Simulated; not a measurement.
# TeCu2Na2O6, PBEsol: a self-consistent calculation at fixed positions

Program: an electronic-structure code (development build), plane waves with its own PAW datasets. The cell is a slab in vacuum. It was generated, and needn't be a real material.

## Input

Lengths are in Å, energies in eV and positions fractional. Keys for the starting density, mixing and convergence are left out.

```yaml
crystal:
  lattice:
    - [6.385593, 0.0, 0.0]
    - [1.518632, 4.954113, 0.0]
    - [0.0, 0.0, 14.168618]
  atoms:
    - { symbol: Te, position: [0.202355, 0.227215, 0.147703] }
    - { symbol: Cu, position: [0.057095, 0.735635, 0.046717], spin: 1.0 }
    - { symbol: Cu, position: [0.306261, 0.752377, 0.252279], spin: 1.0 }
    - { symbol: Na, position: [0.552848, 0.703357, 0.048338] }
    - { symbol: Na, position: [0.774181, 0.773265, 0.246192] }
    - { symbol: O, position: [0.427937, 0.010056, 0.190523] }
    - { symbol: O, position: [0.033408, 0.994929, 0.207165] }
    - { symbol: O, position: [0.916147, 0.49818, 0.112257] }
    - { symbol: O, position: [0.338193, 0.438491, 0.085563] }
    - { symbol: O, position: [0.195511, 0.102902, 0.02553] }
    - { symbol: O, position: [0.159491, 0.427861, 0.274687] }
kpoints:
  mp_grid: { grid: [3, 4, 1], shift: [0.0, 0.5, 0.0] }
magnetization:
  spin_polarized: true
scf:
  occupations: { method: fermi_dirac, width: 0.0132 }
hamiltonian:
  pseudopotentials: { kind: paw }
  xc: pbesol
basis:
  ecutwfc: 420
```

## Result

- Free energy: -26386.3458 eV per cell, -2398.7587 eV per atom (its zero depends on the PAW datasets)
- Energy extrapolated to zero smearing: -26386.3458 eV per cell
- Valence electrons: 108
- k-points at the start of the run: 6
- Spin: collinear
- Total spin moment of the cell: about 0.0 μB

Electrons near each atom are the smooth valence density's integral over a sphere (radii in Å: Te 1.40, Cu 1.40, Na 1.40, O 0.95). The spheres may overlap, only waves up to 11 Å⁻¹ are summed, and the values aren't ionic charges. The spin moments are the program's own, from other spheres that don't overlap.

| Atom | Electrons | Spin moment, μB |
|---|---|---|
| Te 1 | 16.10 | 0.00 |
| Cu 2 | 18.32 | 0.37 |
| Cu 3 | 18.59 | -0.33 |
| Na 4 | 8.28 | 0.00 |
| Na 5 | 8.29 | 0.00 |
| O 6 | 5.97 | -0.02 |
| O 7 | 5.60 | -0.16 |
| O 8 | 5.63 | 0.09 |
| O 9 | 5.74 | 0.14 |
| O 10 | 5.65 | 0.06 |
| O 11 | 5.51 | -0.18 |

Long-wave Fourier components of the smooth valence density, as its integral over the cell times exp(-iG·r), in electrons:

| h k l | d, Å | Re | Im |
|---|---|---|---|
| 0 0 1 | 14.169 | 53.9 | -72.9 |
| 0 0 2 | 7.084 | -14.0 | -45.8 |
| 1 0 0 | 6.105 | 15.5 | -40.9 |
| 1 0 1 | 5.607 | -16.0 | -24.5 |
| 1 0 -1 | 5.607 | 41.8 | -11.7 |
| 0 1 0 | 4.954 | -0.82 | 28.1 |
| 0 0 3 | 4.723 | -0.56 | -0.55 |
| 0 1 1 | 4.676 | 15.0 | 9.21 |
| 0 1 -1 | 4.676 | -20.0 | 12.5 |
| 1 0 2 | 4.625 | -7.58 | -0.40 |
| 1 0 -2 | 4.625 | 23.6 | 18.0 |
| 1 1 0 | 4.555 | -8.15 | -3.25 |
| 1 1 1 | 4.337 | -12.0 | 6.94 |
| 1 1 -1 | 4.337 | -1.56 | -4.95 |

This state isn't known to be the ground state.
